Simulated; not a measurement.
# DyYbSe2, r2SCAN +U: a self-consistent calculation at fixed positions

Program: an electronic-structure code (development build), plane waves with its own PAW datasets. The cell is a known structure type with other elements put in, at an estimated volume. It was generated, and needn't be a real material.

## Input

Lengths are in Å, energies in eV and positions fractional. Keys for the starting density, mixing and convergence are left out.

```yaml
crystal:
  lattice:
    - [2.08906129, 3.61835799, 0.0]
    - [-2.08906129, 3.61835799, 0.0]
    - [0.0, -2.41223529, 7.13106897]
  atoms:
    - { symbol: Dy, position: [0.0, 0.0, 0.0], spin: 5.0 }
    - { symbol: Yb, position: [0.5, 0.5, 0.5], spin: 1.0 }
    - { symbol: Se, position: [0.24238, 0.24238, 0.72714] }
    - { symbol: Se, position: [0.75762, 0.75762, 0.27286] }
kpoints:
  mp_grid: { grid: [5, 5, 3], shift: [0.0, 0.0, 0.5] }
magnetization:
  spin_polarized: true
scf:
  occupations: { method: fermi_dirac }
hamiltonian:
  pseudopotentials: { kind: paw }
  xc: r2scan
  hubbard:
    projectors: all-electron-ortho-atomic
    sites: [{ species: Dy, l: f, u_eff: 5.53 }]
basis:
  ecutwfc: 500
```

## Result

- Free energy: -35388.5938 eV per cell, -8847.1484 eV per atom (its zero depends on the PAW datasets)
- Energy extrapolated to zero smearing: -35388.5530 eV per cell
- Valence electrons: 76
- k-points at the start of the run: 38 (the crystal's symmetry wasn't imposed)
- Spin: collinear
- Total spin moment of the cell: about 4.0 μB

Electrons near each atom are the smooth valence density's integral over a sphere (radii in Å: Dy 1.40, Yb 1.40, Se 1.40). The spheres may overlap, only waves up to 11 Å⁻¹ are summed, and the values aren't ionic charges. The spin moments are the program's own, from other spheres that don't overlap.

| Atom | Electrons | Spin moment, μB |
|---|---|---|
| Dy 1 | 17.92 | 4.03 |
| Yb 2 | 22.03 | -0.02 |
| Se 3 | 15.19 | -0.02 |
| Se 4 | 15.19 | -0.02 |

Eigenvalues of the Hubbard occupation matrices (spin up; spin down):

- Dy 1 4f: 1.00 1.00 1.00 1.00 1.00 1.00 1.00; 0.00 0.00 0.00 0.00 0.98 0.98 0.99

Long-wave Fourier components of the smooth valence density, as its integral over the cell times exp(-iG·r), in electrons:

| h k l | d, Å | Re | Im |
|---|---|---|---|
| 0 0 1 | 7.131 | -8.27 | 0.00 |
| 0 1 0 | 3.568 | -2.64 | 0.00 |
| 1 0 0 | 3.568 | -2.64 | 0.00 |
| 1 1 -1 | 3.568 | -2.64 | 0.00 |
| 0 0 2 | 3.566 | 8.93 | 0.00 |
| 0 1 -1 | 3.428 | 7.95 | 0.00 |
| 1 0 -1 | 3.428 | 7.95 | 0.00 |
| 1 1 0 | 3.428 | 7.95 | 0.00 |
| 0 1 1 | 2.997 | 50.8 | 0.00 |
| 1 0 1 | 2.997 | 50.8 | 0.00 |
| 1 1 -2 | 2.997 | 50.8 | 0.00 |
| 1 1 1 | 2.763 | 1.30 | 0.00 |
| 0 1 -2 | 2.763 | 1.30 | 0.00 |
| 1 0 -2 | 2.763 | 1.30 | 0.00 |

This state isn't known to be the ground state. An open f shell has many self-consistent states, and a run often ends in a higher one.
